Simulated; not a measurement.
# Sr3Ru2O7, a composed functional: a self-consistent calculation at fixed positions

Program: an electronic-structure code (development build), plane waves with its own PAW datasets. The cell is strained, with displaced atoms. It was generated, and needn't be a real material.

## Input

Lengths are in Å, energies in eV and positions fractional. Keys for the starting density, mixing and convergence are left out.

```yaml
crystal:
  lattice:
    - [0.01197, 3.927797, -0.043073]
    - [3.844028, 0.01197, -0.039958]
    - [2.033546, 2.083657, -10.555072]
  atoms:
    - { symbol: Sr, position: [0.48299, 0.479048, 0.007801] }
    - { symbol: Sr, position: [0.312267, 0.312796, 0.375916] }
    - { symbol: Sr, position: [0.722558, 0.703266, 0.618325] }
    - { symbol: Ru, position: [0.155099, 0.144929, 0.792319] }
    - { symbol: Ru, position: [0.90331, 0.924872, 0.200969] }
    - { symbol: O, position: [0.957459, 0.0377, 0.993866] }
    - { symbol: O, position: [0.189547, 0.155771, 0.606102] }
    - { symbol: O, position: [0.840861, 0.793576, 0.391069] }
    - { symbol: O, position: [0.617667, 0.13048, 0.811915] }
    - { symbol: O, position: [0.111454, 0.626897, 0.800902] }
    - { symbol: O, position: [0.369113, 0.962289, 0.189074] }
    - { symbol: O, position: [0.895414, 0.416574, 0.176898] }
kpoints:
  mp_grid: { grid: [5, 5, 2], shift: [0.5, 0.0, 0.5] }
magnetization:
  spin_polarized: false
scf:
  occupations: { method: fermi_dirac }
  lower_state_search: "off"
hamiltonian:
  pseudopotentials: { kind: paw }
  xc: { exchange: b88, correlation: pbe }
basis:
  ecutwfc: 420
```

## Result

- Free energy: -26447.8145 eV per cell, -2203.9845 eV per atom (its zero depends on the PAW datasets)
- Energy extrapolated to zero smearing: -26447.6817 eV per cell
- Valence electrons: 104
- k-points at the start of the run: 25
- Spin: not polarised

Electrons near each atom are the smooth valence density's integral over a sphere (radii in Å: Sr 1.40, Ru 1.40, O 0.95). The spheres may overlap, only waves up to 11 Å⁻¹ are summed, and the values aren't ionic charges.

| Atom | Electrons |
|---|---|
| Sr 1 | 8.09 |
| Sr 2 | 8.10 |
| Sr 3 | 8.13 |
| Ru 4 | 15.86 |
| Ru 5 | 15.97 |
| O 6 | 5.63 |
| O 7 | 5.67 |
| O 8 | 5.66 |
| O 9 | 5.72 |
| O 10 | 5.74 |
| O 11 | 5.78 |
| O 12 | 5.76 |

Long-wave Fourier components of the smooth valence density, as its integral over the cell times exp(-iG·r), in electrons:

| h k l | d, Å | Re | Im |
|---|---|---|---|
| 0 0 1 | 10.510 | 10.1 | -0.06 |
| 0 0 2 | 5.255 | -21.7 | -2.23 |
| 1 0 1 | 3.876 | 14.8 | -1.66 |
| 1 0 0 | 3.845 | 16.8 | -2.72 |
| 0 1 1 | 3.794 | 14.0 | -6.39 |
| 0 1 0 | 3.767 | 16.7 | -6.26 |
| 0 0 3 | 3.503 | -11.9 | -2.52 |
| 1 0 2 | 3.458 | -3.29 | 1.91 |
| 0 1 2 | 3.399 | -5.72 | -0.57 |
| 1 0 -1 | 3.394 | -9.19 | 2.56 |
| 0 1 -1 | 3.341 | -6.44 | -2.37 |
| 1 0 3 | 2.901 | -17.9 | 2.59 |
| 0 1 3 | 2.866 | -17.4 | 7.18 |
| 1 0 -2 | 2.839 | -16.8 | 5.95 |

This state isn't known to be the ground state.
